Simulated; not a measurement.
# Ge2NbAu2, a composed functional: a self-consistent calculation at fixed positions

Program: an electronic-structure code (development build), plane waves with its own PAW datasets. The cell is a known structure type with other elements put in, then strained and with its atoms displaced. It was generated, and needn't be a real material.

## Input

Lengths are in Å, energies in eV and positions fractional. Keys for the starting density, mixing and convergence are left out.

```yaml
crystal:
  lattice:
    - [0.009422, 4.127697, -0.012907]
    - [4.189617, 0.009422, -0.017345]
    - [2.119511, 2.083436, -4.836902]
  atoms:
    - { symbol: Ge, position: [0.372841, 0.376294, 0.249184] }
    - { symbol: Ge, position: [0.633665, 0.633793, 0.729445] }
    - { symbol: Nb, position: [0.012787, 0.015173, 0.993983] }
    - { symbol: Au, position: [0.747154, 0.263678, 0.491361] }
    - { symbol: Au, position: [0.257168, 0.740072, 0.510917] }
kpoints:
  mp_grid: { grid: [5, 5, 4], shift: [0.0, 0.5, 0.0] }
magnetization:
  spin_polarized: false
scf:
  occupations: { method: fermi_dirac }
  lower_state_search: "off"
hamiltonian:
  pseudopotentials: { kind: paw }
  xc: { exchange: slater, correlation: pbe }
basis:
  ecutwfc: 420
```

## Result

- Free energy: -38300.2856 eV per cell, -7660.0571 eV per atom (its zero depends on the PAW datasets)
- Energy extrapolated to zero smearing: -38300.2167 eV per cell
- Valence electrons: 79
- k-points at the start of the run: 51
- Spin: not polarised

Electrons near each atom are the smooth valence density's integral over a sphere (radii in Å: Ge 1.40, Nb 1.40, Au 1.40). The spheres may overlap, only waves up to 11 Å⁻¹ are summed, and the values aren't ionic charges.

| Atom | Electrons |
|---|---|
| Ge 1 | 13.59 |
| Ge 2 | 13.79 |
| Nb 3 | 11.05 |
| Au 4 | 18.35 |
| Au 5 | 18.37 |

Long-wave Fourier components of the smooth valence density, as its integral over the cell times exp(-iG·r), in electrons:

| h k l | d, Å | Re | Im |
|---|---|---|---|
| 0 0 1 | 4.822 | -22.6 | 0.50 |
| 0 1 1 | 3.854 | -6.01 | -1.03 |
| 0 1 0 | 3.831 | -8.69 | -0.31 |
| 1 0 1 | 3.803 | -3.95 | -1.11 |
| 1 0 0 | 3.786 | -7.33 | -0.37 |
| 1 1 1 | 2.947 | 2.66 | 0.12 |
| 1 -1 0 | 2.934 | 2.84 | 0.36 |
| 0 1 2 | 2.561 | 19.9 | 1.25 |
| 1 0 2 | 2.544 | 15.6 | 1.58 |
| 0 1 -1 | 2.540 | 21.2 | -2.05 |
| 1 0 -1 | 2.529 | 18.0 | -1.81 |
| 1 1 2 | 2.526 | 23.6 | -1.42 |
| 1 -1 -1 | 2.508 | 23.4 | 0.05 |
| 1 -1 1 | 2.505 | 23.5 | 0.04 |

This state isn't known to be the ground state.
